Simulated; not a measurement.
# Ho2Si4Co2, r2SCAN: a self-consistent calculation at fixed positions

Program: an electronic-structure code (development build), plane waves with its own PAW datasets. The cell is strained, with displaced atoms. It was generated, and needn't be a real material.

## Input

Lengths are in Å, energies in eV and positions fractional. Keys for the starting density, mixing and convergence are left out.

```yaml
crystal:
  lattice:
    - [3.994315, -0.024921, -0.051353]
    - [2.048026, -7.97313, -0.095216]
    - [0.050857, -0.033739, -3.86042]
  atoms:
    - { symbol: Ho, position: [0.114903, 0.786979, 0.755812] }
    - { symbol: Ho, position: [0.871502, 0.217999, 0.267805] }
    - { symbol: Si, position: [0.250597, 0.492916, 0.250302] }
    - { symbol: Si, position: [0.769689, 0.505324, 0.733979] }
    - { symbol: Si, position: [0.452877, 0.08219, 0.780125] }
    - { symbol: Si, position: [0.538468, 0.912346, 0.263385] }
    - { symbol: Co, position: [0.698971, 0.624427, 0.26486] }
    - { symbol: Co, position: [0.31534, 0.356166, 0.766618] }
kpoints:
  mp_grid: { grid: [5, 3, 5], shift: [0.5, 0.5, 0.5] }
magnetization:
  spin_polarized: false
scf:
  occupations: { method: fermi_dirac }
  lower_state_search: standard
hamiltonian:
  pseudopotentials: { kind: paw }
  xc: r2scan
basis:
  ecutwfc: 500
```

## Result

- Free energy: -35480.2034 eV per cell, -4435.0254 eV per atom (its zero depends on the PAW datasets)
- Energy extrapolated to zero smearing: -35479.8233 eV per cell
- Valence electrons: 92
- k-points at the start of the run: 38
- Spin: not polarised

Electrons near each atom are the smooth valence density's integral over a sphere (radii in Å: Ho 1.40, Si 1.40, Co 1.39). The spheres may overlap, only waves up to 11 Å⁻¹ are summed, and the values aren't ionic charges.

| Atom | Electrons |
|---|---|
| Ho 1 | 19.00 |
| Ho 2 | 19.01 |
| Si 3 | 4.05 |
| Si 4 | 4.17 |
| Si 5 | 3.77 |
| Si 6 | 3.68 |
| Co 7 | 17.61 |
| Co 8 | 17.52 |

Long-wave Fourier components of the smooth valence density, as its integral over the cell times exp(-iG·r), in electrons:

| h k l | d, Å | Re | Im |
|---|---|---|---|
| 0 1 0 | 7.959 | -14.2 | -1.39 |
| 0 2 0 | 3.980 | -26.5 | 0.62 |
| 1 1 0 | 3.884 | 9.11 | 0.34 |
| 1 0 0 | 3.862 | 9.16 | 1.32 |
| 0 0 1 | 3.859 | -1.03 | 0.02 |
| 0 1 1 | 3.496 | -7.11 | 1.65 |
| 0 1 -1 | 3.449 | 7.33 | -1.85 |
| 1 2 0 | 3.210 | 13.7 | 1.73 |
| 1 -1 0 | 3.172 | 7.85 | -3.48 |
| 0 2 1 | 2.795 | -32.4 | 0.32 |
| 1 1 1 | 2.779 | -35.4 | 2.57 |
| 1 0 1 | 2.759 | 37.9 | -3.83 |
| 0 2 -1 | 2.747 | 33.2 | 5.57 |
| 1 0 -1 | 2.702 | -39.2 | -3.61 |

This state isn't known to be the ground state.
